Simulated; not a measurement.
# B2O6Hf2Hg2, PBE: a self-consistent calculation at fixed positions

Program: an electronic-structure code (development build), plane waves with its own PAW datasets. The cell is a known structure type with other elements put in, at an estimated volume. It was generated, and needn't be a real material.

## Input

Lengths are in Å, energies in eV and positions fractional. Keys for the starting density, mixing and convergence are left out.

```yaml
crystal:
  lattice:
    - [2.085902, 4.234987, 2.756942]
    - [6.419032, 0.0, 0.0]
    - [-0.034655, 0.136197, -5.513883]
  atoms:
    - { symbol: B, position: [0.1958, 0.734, 0.9317] }
    - { symbol: B, position: [0.8042, 0.266, 0.0683] }
    - { symbol: O, position: [0.3716, 0.8183, 0.8583] }
    - { symbol: O, position: [0.6284, 0.1817, 0.1417] }
    - { symbol: O, position: [0.2702, 0.6993, 0.2222] }
    - { symbol: O, position: [0.7298, 0.3007, 0.7778] }
    - { symbol: Hf, position: [0.434, 0.334, 0.367] }
    - { symbol: Hf, position: [0.566, 0.666, 0.633] }
    - { symbol: Hg, position: [0.15638, 0.23398, 0.74216] }
    - { symbol: Hg, position: [0.84362, 0.76602, 0.25784] }
    - { symbol: O, position: [0.0426, 0.322, 0.287] }
    - { symbol: O, position: [0.9574, 0.678, 0.713] }
kpoints:
  mp_grid: { grid: [4, 3, 4], shift: [0.0, 0.0, 0.0] }
magnetization:
  spin_polarized: false
scf:
  occupations: { method: tetrahedron }
  lower_state_search: "off"
hamiltonian:
  pseudopotentials: { kind: paw }
  xc: pbe
basis:
  ecutwfc: 420
```

## Result

- Free energy: -62785.7809 eV per cell, -5232.1484 eV per atom (its zero depends on the PAW datasets)
- Valence electrons: 134
- k-points at the start of the run: 26
- Spin: not polarised

Electrons near each atom are the smooth valence density's integral over a sphere (radii in Å: B 1.15, O 0.95, Hf 1.40, Hg 1.40). The spheres may overlap, only waves up to 11 Å⁻¹ are summed, and the values aren't ionic charges.

| Atom | Electrons |
|---|---|
| B 1 | 4.43 |
| B 2 | 4.43 |
| O 3 | 5.84 |
| O 4 | 5.84 |
| O 5 | 5.93 |
| O 6 | 5.93 |
| Hf 7 | 24.59 |
| Hf 8 | 24.59 |
| Hg 9 | 18.77 |
| Hg 10 | 18.77 |
| O 11 | 5.86 |
| O 12 | 5.86 |

Long-wave Fourier components of the smooth valence density, as its integral over the cell times exp(-iG·r), in electrons:

| h k l | d, Å | Re | Im |
|---|---|---|---|
| 0 1 0 | 5.785 | -23.7 | 0.00 |
| 0 0 1 | 4.695 | -20.8 | 0.00 |
| 1 0 -1 | 4.591 | 10.8 | 0.00 |
| 1 1 0 | 4.514 | -9.22 | 0.00 |
| 1 0 0 | 4.302 | -17.9 | 0.00 |
| 0 1 1 | 4.122 | 12.9 | 0.00 |
| 1 1 -1 | 4.121 | -44.5 | 0.00 |
| 0 1 -1 | 3.303 | 19.1 | 0.00 |
| 1 -1 -1 | 3.231 | -12.4 | 0.00 |
| 1 2 0 | 3.102 | 9.91 | 0.00 |
| 1 -1 0 | 2.902 | 29.3 | 0.00 |
| 0 2 0 | 2.892 | -60.9 | 0.00 |
| 1 1 1 | 2.773 | 44.8 | 0.00 |
| 1 2 -1 | 2.772 | 4.25 | 0.00 |

This state isn't known to be the ground state.
